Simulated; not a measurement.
# O2F4In4, a composed functional: a self-consistent calculation at fixed positions

Program: an electronic-structure code (development build), plane waves with its own PAW datasets. The cell is a known structure type with other elements put in, then strained and with its atoms displaced. It was generated, and needn't be a real material.

## Input

Lengths are in Å, energies in eV and positions fractional. Keys for the starting density, mixing and convergence are left out.

```yaml
crystal:
  lattice:
    - [4.716445, 3.992684, 0.016704]
    - [4.726313, -4.004042, 0.03815]
    - [0.678743, 0.012494, -5.171045]
  atoms:
    - { symbol: O, position: [0.386021, 0.397118, 0.700549] }
    - { symbol: O, position: [0.610002, 0.609142, 0.30269] }
    - { symbol: F, position: [0.854723, 0.49443, 0.802566] }
    - { symbol: F, position: [0.504395, 0.143417, 0.198948] }
    - { symbol: F, position: [0.149373, 0.506823, 0.194935] }
    - { symbol: F, position: [0.499943, 0.856357, 0.796279] }
    - { symbol: In, position: [0.296347, 0.705253, 0.497531] }
    - { symbol: In, position: [0.707394, 0.296601, 0.493706] }
    - { symbol: In, position: [0.211219, 0.215287, 0.990771] }
    - { symbol: In, position: [0.78392, 0.782573, 0.011273] }
kpoints:
  mp_grid: { grid: [3, 3, 4], shift: [0.5, 0.5, 0.5] }
magnetization:
  spin_polarized: false
scf:
  occupations: { method: fermi_dirac }
  lower_state_search: "off"
hamiltonian:
  pseudopotentials: { kind: paw }
  xc: { exchange: { pbe: 0.14, rpbe: 0.86 }, correlation: pbesol }
basis:
  ecutwfc: 420
```

## Result

- Free energy: -26844.5056 eV per cell, -2684.4506 eV per atom (its zero depends on the PAW datasets)
- Energy extrapolated to zero smearing: -26844.4670 eV per cell
- Valence electrons: 92
- k-points at the start of the run: 18
- Spin: not polarised

Electrons near each atom are the smooth valence density's integral over a sphere (radii in Å: O 0.95, F 0.96, In 1.40). The spheres may overlap, only waves up to 11 Å⁻¹ are summed, and the values aren't ionic charges.

| Atom | Electrons |
|---|---|
| O 1 | 5.63 |
| O 2 | 5.66 |
| F 3 | 6.68 |
| F 4 | 6.67 |
| F 5 | 6.68 |
| F 6 | 6.68 |
| In 7 | 11.34 |
| In 8 | 11.30 |
| In 9 | 11.30 |
| In 10 | 11.33 |

Long-wave Fourier components of the smooth valence density, as its integral over the cell times exp(-iG·r), in electrons:

| h k l | d, Å | Re | Im |
|---|---|---|---|
| 0 1 0 | 6.092 | -15.6 | 0.29 |
| 1 0 0 | 6.073 | -15.1 | 0.11 |
| 0 0 1 | 5.175 | 4.71 | -0.56 |
| 1 1 0 | 4.685 | -10.9 | -0.53 |
| 1 0 1 | 4.114 | 9.16 | 0.17 |
| 0 1 1 | 4.103 | 8.14 | -0.28 |
| 1 -1 0 | 3.998 | -2.27 | 0.77 |
| 0 1 -1 | 3.802 | 11.2 | -0.20 |
| 1 0 -1 | 3.784 | 11.5 | -0.34 |
| 1 1 1 | 3.710 | -28.7 | -0.29 |
| 1 1 -1 | 3.276 | -44.3 | 0.90 |
| 1 -1 1 | 3.172 | 20.9 | 0.22 |
| 1 -1 -1 | 3.156 | 21.9 | -0.33 |
| 0 2 0 | 3.046 | -15.8 | -0.23 |

This state isn't known to be the ground state.
